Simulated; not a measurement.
# Ta2O5, r2SCAN: a self-consistent calculation at fixed positions

Program: an electronic-structure code (development build), plane waves with its own PAW datasets. The cell is strained, with displaced atoms. It was generated, and needn't be a real material.

## Input

Lengths are in Å, energies in eV and positions fractional. Keys for the starting density, mixing and convergence are left out.

```yaml
crystal:
  lattice:
    - [2.5746674, 2.31557488, 0.01150817]
    - [2.6190121, -2.36488431, -0.03958669]
    - [1.84707213, -0.07771454, -5.51805052]
  atoms:
    - { symbol: Ta, position: [0.21745936, 0.21620254, 0.71351491] }
    - { symbol: Ta, position: [0.79936014, 0.79156536, 0.26314875] }
    - { symbol: O, position: [0.314737, 0.99172512, 0.09604483] }
    - { symbol: O, position: [0.95861129, 0.63077231, 0.92569068] }
    - { symbol: O, position: [0.76661823, 0.41091269, 0.67858605] }
    - { symbol: O, position: [0.56782938, 0.18957177, 0.3637455] }
    - { symbol: O, position: [0.19317547, 0.79382132, 0.50168205] }
kpoints:
  mp_grid: { grid: [5, 5, 3], shift: [0.0, 0.0, 0.5] }
magnetization:
  spin_polarized: false
scf:
  occupations: { method: fermi_dirac, width: 0.1036 }
  lower_state_search: "off"
hamiltonian:
  pseudopotentials: { kind: paw }
  xc: r2scan
basis:
  ecutwfc: 500
```

## Result

- Free energy: -22732.0875 eV per cell, -3247.4411 eV per atom (its zero depends on the PAW datasets)
- Energy extrapolated to zero smearing: -22732.0874 eV per cell
- Valence electrons: 56
- k-points at the start of the run: 38
- Spin: not polarised

Electrons near each atom are the smooth valence density's integral over a sphere (radii in Å: Ta 1.40, O 0.95). The spheres may overlap, only waves up to 11 Å⁻¹ are summed, and the values aren't ionic charges.

| Atom | Electrons |
|---|---|
| Ta 1 | 12.17 |
| Ta 2 | 12.11 |
| O 3 | 5.85 |
| O 4 | 5.77 |
| O 5 | 6.10 |
| O 6 | 6.05 |
| O 7 | 5.92 |

Long-wave Fourier components of the smooth valence density, as its integral over the cell times exp(-iG·r), in electrons:

| h k l | d, Å | Re | Im |
|---|---|---|---|
| 0 0 1 | 5.507 | -5.08 | -0.01 |
| 0 1 0 | 3.408 | 3.94 | 1.39 |
| 1 0 0 | 3.371 | 4.25 | -1.15 |
| 0 1 1 | 3.269 | 10.7 | -5.71 |
| 1 0 1 | 3.180 | 10.2 | 5.64 |
| 0 0 2 | 2.753 | -5.83 | -1.42 |
| 1 0 -1 | 2.643 | -2.85 | -5.94 |
| 0 1 -1 | 2.630 | -8.54 | 11.4 |
| 1 1 1 | 2.575 | 0.38 | -1.89 |
| 1 1 0 | 2.458 | -7.49 | -0.13 |
| 0 1 2 | 2.447 | -2.66 | 5.09 |
| 1 0 2 | 2.386 | -4.79 | -6.85 |
| 1 -1 0 | 2.340 | -2.09 | -14.6 |
| 1 1 2 | 2.224 | -4.35 | -0.21 |

This state isn't known to be the ground state.
